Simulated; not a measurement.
# IrBaO3, B3LYP: a self-consistent calculation at fixed positions

Program: an electronic-structure code (development build), plane waves with its own PAW datasets. The cell is strained, with displaced atoms. It was generated, and needn't be a real material.

## Input

Lengths are in Å, energies in eV and positions fractional. Keys for the starting density, mixing and convergence are left out.

```yaml
crystal:
  lattice:
    - [4.193448, -0.000182, -0.000378]
    - [-0.000182, 4.193423, -0.000558]
    - [-0.000378, -0.000558, 4.193029]
  atoms:
    - { symbol: Ir, position: [0.976537, 0.013406, 0.025575], spin: 1.0 }
    - { symbol: Ba, position: [0.485512, 0.471805, 0.477712], spin: 0.0 }
    - { symbol: O, position: [0.415604, 0.985065, 0.07601], spin: 0.0 }
    - { symbol: O, position: [0.9797, 0.475442, 0.027525], spin: 0.0 }
    - { symbol: O, position: [0.997923, 0.989392, 0.485472], spin: 0.0 }
kpoints:
  mp_grid: { grid: [4, 4, 4], shift: [0, 0, 0] }
magnetization:
  spin_polarized: true
scf:
  occupations: { method: fermi_dirac }
hamiltonian:
  pseudopotentials: { kind: paw }
  xc: b3lyp
basis:
  ecutwfc: 420
```

## Result

- Free energy: -19621.4718 eV per cell, -3924.2944 eV per atom (its zero depends on the PAW datasets)
- Energy extrapolated to zero smearing: -19621.4664 eV per cell
- Valence electrons: 45
- k-points at the start of the run: 36
- Spin: collinear
- Total spin moment of the cell: about 1.0 μB

Electrons near each atom are the smooth valence density's integral over a sphere (radii in Å: Ir 1.40, Ba 1.40, O 0.95). The spheres may overlap, only waves up to 11 Å⁻¹ are summed, and the values aren't ionic charges. The spin moments are the program's own, from other spheres that don't overlap.

| Atom | Electrons | Spin moment, μB |
|---|---|---|
| Ir 1 | 16.22 | 0.40 |
| Ba 2 | 7.37 | 0.00 |
| O 3 | 5.75 | 0.11 |
| O 4 | 5.70 | 0.15 |
| O 5 | 5.71 | 0.09 |

Long-wave Fourier components of the smooth valence density, as its integral over the cell times exp(-iG·r), in electrons:

| h k l | d, Å | Re | Im |
|---|---|---|---|
| 1 0 0 | 4.193 | 12.7 | -0.60 |
| 0 1 0 | 4.193 | 12.3 | -1.98 |
| 0 0 1 | 4.193 | 11.4 | -6.57 |
| 0 1 -1 | 2.966 | 7.97 | 1.93 |
| 1 -1 0 | 2.965 | 8.61 | -0.07 |
| 1 0 -1 | 2.965 | 9.87 | 0.61 |
| 1 1 0 | 2.965 | 9.36 | -2.05 |
| 1 0 1 | 2.965 | 8.46 | -0.24 |
| 0 1 1 | 2.965 | 7.75 | -3.62 |
| 1 1 -1 | 2.421 | -3.49 | -3.62 |
| 1 -1 1 | 2.421 | -5.69 | 1.24 |
| 1 -1 -1 | 2.421 | -4.77 | 0.42 |
| 1 1 1 | 2.421 | -5.53 | -3.22 |
| 2 0 0 | 2.097 | 14.9 | 5.78 |

This state isn't known to be the ground state.
